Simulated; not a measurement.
# Cl8PdTb6, r2SCAN: a self-consistent calculation at fixed positions

Program: an electronic-structure code (development build), plane waves with its own PAW datasets. The cell is a known structure type with other elements put in, then strained and with its atoms displaced. It was generated, and needn't be a real material.

## Input

Lengths are in Å, energies in eV and positions fractional. Keys for the starting density, mixing and convergence are left out.

```yaml
crystal:
  lattice:
    - [-0.122364, 5.483548, 5.918892]
    - [5.830612, -0.183041, 5.979569]
    - [5.542047, 5.255661, 0.105524]
  atoms:
    - { symbol: Cl, position: [0.251878, 0.248586, 0.258636] }
    - { symbol: Cl, position: [0.68834, 0.764237, 0.767158] }
    - { symbol: Pd, position: [0.010942, 0.980485, 0.026591] }
    - { symbol: Tb, position: [0.451917, 0.016252, 0.008539] }
    - { symbol: Tb, position: [0.49027, 0.969917, 0.521919] }
    - { symbol: Tb, position: [0.981542, 0.501319, 0.517882] }
    - { symbol: Tb, position: [0.974461, 0.518741, 0.017833] }
    - { symbol: Tb, position: [0.49206, 0.495293, 0.009262] }
    - { symbol: Tb, position: [0.984383, 0.000959, 0.472937] }
    - { symbol: Cl, position: [0.767225, 0.251176, 0.212073] }
    - { symbol: Cl, position: [0.254402, 0.769714, 0.228947] }
    - { symbol: Cl, position: [0.234059, 0.757539, 0.783601] }
    - { symbol: Cl, position: [0.765513, 0.239903, 0.758131] }
    - { symbol: Cl, position: [0.281982, 0.226277, 0.725585] }
    - { symbol: Cl, position: [0.793835, 0.748338, 0.244293] }
kpoints:
  mp_grid: { grid: [3, 3, 3], shift: [0.0, 0.0, 0.0] }
magnetization:
  spin_polarized: false
scf:
  occupations: { method: fermi_dirac, width: 0.123 }
  lower_state_search: standard
hamiltonian:
  pseudopotentials: { kind: paw }
  xc: r2scan
basis:
  ecutwfc: 500
```

## Result

- Free energy: -75385.5130 eV per cell, -5025.7009 eV per atom (its zero depends on the PAW datasets)
- Valence electrons: 188
- Spin: not polarised

Electrons near each atom are the smooth valence density's integral over a sphere (radii in Å: Cl 1.28, Pd 1.40, Tb 1.40). The spheres may overlap, only waves up to 11 Å⁻¹ are summed, and the values aren't ionic charges.

| Atom | Electrons |
|---|---|
| Cl 1 | 6.34 |
| Cl 2 | 6.42 |
| Pd 3 | 17.26 |
| Tb 4 | 16.99 |
| Tb 5 | 17.05 |
| Tb 6 | 16.93 |
| Tb 7 | 16.91 |
| Tb 8 | 16.95 |
| Tb 9 | 16.89 |
| Cl 10 | 6.35 |
| Cl 11 | 6.36 |
| Cl 12 | 6.32 |
| Cl 13 | 6.25 |
| Cl 14 | 6.36 |
| Cl 15 | 6.37 |

Long-wave Fourier components of the smooth valence density, as its integral over the cell times exp(-iG·r), in electrons:

| h k l | d, Å | Re | Im |
|---|---|---|---|
| 0 1 0 | 6.779 | 18.9 | 5.01 |
| 1 0 0 | 6.693 | 16.6 | -2.31 |
| 1 1 1 | 6.480 | 22.4 | -5.44 |
| 0 0 1 | 6.329 | 19.7 | -5.05 |
| 1 1 0 | 5.894 | -15.3 | -7.42 |
| 0 1 1 | 5.734 | -15.7 | -0.88 |
| 1 0 1 | 5.450 | -15.3 | -14.7 |
| 1 2 1 | 4.171 | -14.2 | -3.39 |
| 1 -1 0 | 4.104 | -13.5 | -11.3 |
| 1 0 -1 | 4.052 | -13.0 | 4.19 |
| 2 1 1 | 4.021 | -14.6 | 1.46 |
| 0 1 -1 | 3.983 | -13.4 | 2.40 |
| 1 1 2 | 3.813 | -14.3 | 4.88 |
| 1 2 0 | 3.563 | 14.2 | -4.57 |

This state isn't known to be the ground state.
